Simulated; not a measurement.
# Se4Cm2, PBE: a self-consistent calculation at fixed positions

Program: an electronic-structure code (development build), plane waves with its own PAW datasets. The cell is a known structure type with other elements put in, then strained and with its atoms displaced. It was generated, and needn't be a real material.

## Input

Lengths are in Å, energies in eV and positions fractional. Keys for the starting density, mixing and convergence are left out.

```yaml
crystal:
  lattice:
    - [4.083068, -0.007044, 0.016253]
    - [-0.007044, 4.081743, -0.004912]
    - [0.033161, -0.010022, 8.358996]
  atoms:
    - { symbol: Se, position: [0.000127, 0.989357, 0.0159] }
    - { symbol: Se, position: [0.454503, 0.467433, 0.005269] }
    - { symbol: Se, position: [0.45835, 0.962244, 0.642032] }
    - { symbol: Se, position: [0.967871, 0.518111, 0.355652] }
    - { symbol: Cm, position: [0.515855, 0.986363, 0.258665] }
    - { symbol: Cm, position: [0.014216, 0.483518, 0.721223] }
kpoints:
  mp_grid: { grid: [5, 5, 2], shift: [0.5, 0.0, 0.5] }
magnetization:
  spin_polarized: false
scf:
  occupations: { method: fermi_dirac }
  lower_state_search: "off"
hamiltonian:
  pseudopotentials: { kind: paw }
  xc: pbe
basis:
  ecutwfc: 420
```

## Result

- Free energy: -54264.0904 eV per cell, -9044.0151 eV per atom (its zero depends on the PAW datasets)
- Energy extrapolated to zero smearing: -54263.4703 eV per cell
- Valence electrons: 100
- k-points at the start of the run: 25
- Spin: not polarised

Electrons near each atom are the smooth valence density's integral over a sphere (radii in Å: Se 1.40, Cm 1.40). The spheres may overlap, only waves up to 11 Å⁻¹ are summed, and the values aren't ionic charges.

| Atom | Electrons |
|---|---|
| Se 1 | 15.00 |
| Se 2 | 15.00 |
| Se 3 | 15.10 |
| Se 4 | 15.07 |
| Cm 5 | 15.51 |
| Cm 6 | 15.47 |

Long-wave Fourier components of the smooth valence density, as its integral over the cell times exp(-iG·r), in electrons:

| h k l | d, Å | Re | Im |
|---|---|---|---|
| 0 0 1 | 8.359 | 7.46 | -2.40 |
| 0 0 2 | 4.179 | -4.75 | -6.62 |
| 1 0 0 | 4.083 | 0.68 | -4.22 |
| 0 1 0 | 4.082 | 0.01 | 2.55 |
| 1 0 1 | 3.680 | 5.51 | 0.41 |
| 0 1 -1 | 3.671 | 0.66 | 0.49 |
| 0 1 1 | 3.664 | 2.67 | -8.82 |
| 1 0 -1 | 3.657 | -7.49 | -6.00 |
| 1 0 2 | 2.932 | -4.98 | 11.6 |
| 0 1 -2 | 2.924 | -1.05 | 15.5 |
| 0 1 2 | 2.917 | 0.65 | -19.9 |
| 1 0 -2 | 2.909 | 5.84 | -17.6 |
| 1 -1 0 | 2.892 | -17.7 | 0.07 |
| 1 1 0 | 2.882 | -18.4 | -0.31 |

This state isn't known to be the ground state.
